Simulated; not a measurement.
# US2, PBEsol: a self-consistent calculation at fixed positions

Program: an electronic-structure code (development build), plane waves with its own PAW datasets. The cell is a known structure type with other elements put in, at an estimated volume. It was generated, and needn't be a real material.

## Input

Lengths are in Å, energies in eV and positions fractional. Keys for the starting density, mixing and convergence are left out.

```yaml
crystal:
  lattice:
    - [-2.395807, 2.395807, 2.939246]
    - [2.395807, -2.395807, 2.939246]
    - [2.395807, 2.395807, -2.939246]
  atoms:
    - { symbol: U, position: [0.0, 0.0, 0.0] }
    - { symbol: S, position: [0.75, 0.25, 0.5] }
    - { symbol: S, position: [0.25, 0.75, 0.5] }
kpoints:
  mp_grid: { grid: [5, 5, 5], shift: [0.5, 0.5, 0.5] }
magnetization:
  spin_polarized: false
scf:
  occupations: { method: fermi_dirac }
  lower_state_search: "off"
hamiltonian:
  pseudopotentials: { kind: paw }
  xc: pbesol
basis:
  ecutwfc: 420
```

## Result

- Free energy: -15679.4539 eV per cell, -5226.4846 eV per atom (its zero depends on the PAW datasets)
- Energy extrapolated to zero smearing: -15679.2803 eV per cell
- Valence electrons: 26
- k-points at the start of the run: 18
- Spin: not polarised

Electrons near each atom are the smooth valence density's integral over a sphere (radii in Å: U 1.40, S 1.32). The spheres may overlap, only waves up to 11 Å⁻¹ are summed, and the values aren't ionic charges.

| Atom | Electrons |
|---|---|
| U 1 | 10.86 |
| S 2 | 5.41 |
| S 3 | 5.41 |

Long-wave Fourier components of the smooth valence density, as the integral over the cell of the density times exp(-iG·r), in electrons:

| h k l | d, Å | Re | Im |
|---|---|---|---|
| 0 1 0 | 3.714 | 7.34 | 0.00 |
| 0 1 -1 | 3.714 | 7.34 | 0.00 |
| 1 0 0 | 3.714 | 7.34 | 0.00 |
| 1 0 -1 | 3.714 | 7.34 | 0.00 |
| 0 0 1 | 3.388 | 0.15 | 0.00 |
| 1 -1 0 | 3.388 | 0.15 | 0.00 |
| 1 1 -1 | 2.939 | 0.20 | 0.00 |
| 1 -1 1 | 2.396 | 6.63 | 0.00 |
| 1 -1 -1 | 2.396 | 6.63 | 0.00 |
| 0 2 -1 | 2.220 | 5.44 | 0.00 |
| 1 1 0 | 2.220 | 5.44 | 0.00 |
| 1 1 -2 | 2.220 | 5.44 | 0.00 |
| 2 0 -1 | 2.220 | 5.44 | 0.00 |
| 0 1 1 | 2.013 | 2.08 | 0.00 |

This state isn't known to be the ground state.
